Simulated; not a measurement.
# OsZn, a composed functional: a self-consistent calculation at fixed positions

Program: an electronic-structure code (development build), plane waves with its own PAW datasets. The cell is a known structure type with other elements put in, at an estimated volume. It was generated, and needn't be a real material.

## Input

Lengths are in Å, energies in eV and positions fractional. Keys for the starting density, mixing and convergence are left out.

```yaml
crystal:
  lattice:
    - [0.0, 2.48016828, 2.48016828]
    - [2.48016828, 0.0, 2.48016828]
    - [2.48016828, 2.48016828, 0.0]
  atoms:
    - { symbol: Os, position: [0.0, 0.0, 0.0] }
    - { symbol: Zn, position: [0.5, 0.5, 0.5] }
kpoints:
  mp_grid: { grid: [6, 6, 6], shift: [0.0, 0.0, 0.0] }
magnetization:
  spin_polarized: false
scf:
  occupations: { method: fermi_dirac, width: 0.0324 }
  lower_state_search: "off"
hamiltonian:
  pseudopotentials: { kind: paw }
  xc:
    exchange: { pbe: { weight: 1.0, kappa: 1.078, mu: 0.1682 } }
    correlation: pbe
basis:
  ecutwfc: 420
```

## Result

- Free energy: -14605.6283 eV per cell, -7302.8141 eV per atom (its zero depends on the PAW datasets)
- Energy extrapolated to zero smearing: -14605.6221 eV per cell
- Valence electrons: 28
- k-points at the start of the run: 16
- Spin: not polarised

Electrons near each atom are the smooth valence density's integral over a sphere (radii in Å: Os 1.40, Zn 1.40). The spheres may overlap, only waves up to 11 Å⁻¹ are summed, and the values aren't ionic charges.

| Atom | Electrons |
|---|---|
| Os 1 | 14.69 |
| Zn 2 | 12.04 |

Long-wave Fourier components of the smooth valence density, as its integral over the cell times exp(-iG·r), in electrons:

| h k l | d, Å | Re | Im |
|---|---|---|---|
| 0 0 1 | 2.864 | 0.42 | 0.00 |
| 0 1 0 | 2.864 | 0.42 | 0.00 |
| 1 0 0 | 2.864 | 0.42 | 0.00 |
| 1 1 1 | 2.864 | 0.42 | 0.00 |
| 0 1 1 | 2.480 | 14.6 | 0.00 |
| 1 0 1 | 2.480 | 14.6 | 0.00 |
| 1 1 0 | 2.480 | 14.6 | 0.00 |
| 0 1 -1 | 1.754 | 9.56 | 0.00 |
| 1 0 -1 | 1.754 | 9.56 | 0.00 |
| 1 1 2 | 1.754 | 9.56 | 0.00 |
| 1 -1 0 | 1.754 | 9.56 | 0.00 |
| 1 2 1 | 1.754 | 9.56 | 0.00 |
| 2 1 1 | 1.754 | 9.56 | 0.00 |
| 0 1 2 | 1.496 | -2.19 | 0.00 |

This state isn't known to be the ground state.
